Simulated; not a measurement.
# Os2BaSi2, PBE: a self-consistent calculation at fixed positions

Program: an electronic-structure code (development build), plane waves with its own PAW datasets. The cell is a known structure type with other elements put in, then strained and with its atoms displaced. It was generated, and needn't be a real material.

## Input

Lengths are in Å, energies in eV and positions fractional. Keys for the starting density, mixing and convergence are left out.

```yaml
crystal:
  lattice:
    - [0.114061, 4.241608, -0.037255]
    - [4.215914, 0.114061, -0.005074]
    - [2.172278, 2.231362, -6.238289]
  atoms:
    - { symbol: Os, position: [0.748034, 0.2436, 0.48485] }
    - { symbol: Os, position: [0.255821, 0.743681, 0.497977] }
    - { symbol: Ba, position: [0.004406, 0.980785, 0.004724] }
    - { symbol: Si, position: [0.327422, 0.330484, 0.353362] }
    - { symbol: Si, position: [0.677245, 0.683752, 0.645316] }
kpoints:
  mp_grid: { grid: [5, 5, 3], shift: [0.5, 0.5, 0.0] }
magnetization:
  spin_polarized: false
scf:
  occupations: { method: fermi_dirac }
  lower_state_search: "off"
hamiltonian:
  pseudopotentials: { kind: paw }
  xc: pbe
basis:
  ecutwfc: 420
```

## Result

- Free energy: -29991.4385 eV per cell, -5998.2877 eV per atom (its zero depends on the PAW datasets)
- Energy extrapolated to zero smearing: -29991.3938 eV per cell
- Valence electrons: 50
- k-points at the start of the run: 38
- Spin: not polarised

Electrons near each atom are the smooth valence density's integral over a sphere (radii in Å: Os 1.40, Ba 1.40, Si 1.40). The spheres may overlap, only waves up to 11 Å⁻¹ are summed, and the values aren't ionic charges.

| Atom | Electrons |
|---|---|
| Os 1 | 15.25 |
| Os 2 | 15.25 |
| Ba 3 | 7.35 |
| Si 4 | 4.39 |
| Si 5 | 4.20 |

Long-wave Fourier components of the smooth valence density, as its integral over the cell times exp(-iG·r), in electrons:

| h k l | d, Å | Re | Im |
|---|---|---|---|
| 0 0 1 | 6.216 | -24.1 | -1.75 |
| 1 0 1 | 4.031 | 5.06 | -0.22 |
| 0 1 1 | 3.991 | 2.46 | 0.45 |
| 1 0 0 | 3.989 | 2.83 | -0.11 |
| 0 1 0 | 3.987 | 3.40 | 0.71 |
| 0 0 2 | 3.108 | 21.5 | 1.83 |
| 1 1 1 | 3.071 | -12.7 | -1.49 |
| 1 0 2 | 2.989 | 3.51 | -0.50 |
| 0 1 2 | 2.956 | 6.79 | 0.33 |
| 0 1 -1 | 2.951 | 6.00 | 0.39 |
| 1 0 -1 | 2.937 | 4.97 | 0.00 |
| 1 -1 0 | 2.909 | -12.4 | 0.53 |
| 1 1 2 | 2.768 | 18.3 | 2.46 |
| 1 1 0 | 2.738 | 18.3 | 0.81 |

This state isn't known to be the ground state.
